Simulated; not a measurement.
# SrVO3, r2SCANh: a self-consistent calculation at fixed positions

Program: an electronic-structure code (development build), plane waves with its own PAW datasets. The cell matches entry 1512117 of the Crystallography Open Database, at 1.021 times its volume per atom.

## Input

Lengths are in Å, energies in eV and positions fractional. Keys for the starting density, mixing and convergence are left out.

```yaml
crystal:
  lattice:
    - [3.867896, 0.0, 0.0]
    - [0.0, 3.867896, 0.0]
    - [0.0, 0.0, 3.867896]
  atoms:
    - { symbol: Sr, position: [0.5, 0.5, 0.5], spin: 0.0 }
    - { symbol: V, position: [0.0, 0.0, 0.0], spin: 2.0 }
    - { symbol: O, position: [0.5, 0.0, 0.0], spin: 0.0 }
    - { symbol: O, position: [0.0, 0.5, 0.0], spin: 0.0 }
    - { symbol: O, position: [0.0, 0.0, 0.5], spin: 0.0 }
kpoints:
  mp_grid: { grid: [5, 5, 5], shift: [0, 0, 0] }
magnetization:
  spin_polarized: true
scf:
  occupations: { method: cold, width: 0.0913 }
hamiltonian:
  pseudopotentials: { kind: paw }
  xc: r2scanh
basis:
  ecutwfc: 500
```

## Result

- Free energy: -8183.7011 eV per cell, -1636.7402 eV per atom (its zero depends on the PAW datasets)
- Energy extrapolated to zero smearing: -8183.7011 eV per cell
- Valence electrons: 41
- k-points at the start of the run: 10
- Spin: collinear
- Total spin moment of the cell: about 1.0 μB

Electrons near each atom are the smooth valence density's integral over a sphere (radii in Å: Sr 1.40, V 1.40, O 0.95). The spheres may overlap, only waves up to 11 Å⁻¹ are summed, and the values aren't ionic charges. The spin moments are the program's own, from other spheres that don't overlap.

| Atom | Electrons | Spin moment, μB |
|---|---|---|
| Sr 1 | 8.05 | 0.00 |
| V 2 | 13.30 | 0.87 |
| O 3 | 5.77 | -0.04 |
| O 4 | 5.77 | -0.04 |
| O 5 | 5.77 | -0.04 |

Long-wave Fourier components of the smooth valence density, as its integral over the cell times exp(-iG·r), in electrons:

| h k l | d, Å | Re | Im |
|---|---|---|---|
| 0 0 1 | 3.868 | 8.63 | 0.00 |
| 0 1 0 | 3.868 | 8.62 | 0.00 |
| 1 0 0 | 3.868 | 8.63 | 0.00 |
| 0 1 1 | 2.735 | 7.44 | 0.00 |
| 0 1 -1 | 2.735 | 7.44 | 0.00 |
| 1 0 1 | 2.735 | 7.45 | 0.00 |
| 1 0 -1 | 2.735 | 7.45 | 0.00 |
| 1 1 0 | 2.735 | 7.44 | 0.00 |
| 1 -1 0 | 2.735 | 7.44 | 0.00 |
| 1 1 1 | 2.233 | -7.15 | 0.00 |
| 1 1 -1 | 2.233 | -7.15 | 0.00 |
| 1 -1 1 | 2.233 | -7.15 | 0.00 |
| 1 -1 -1 | 2.233 | -7.15 | 0.00 |
| 0 0 2 | 1.934 | 16.2 | 0.00 |

This state isn't known to be the ground state. A hybrid can settle in a wrong state on a partly filled d or f shell, so these values are doubtful.
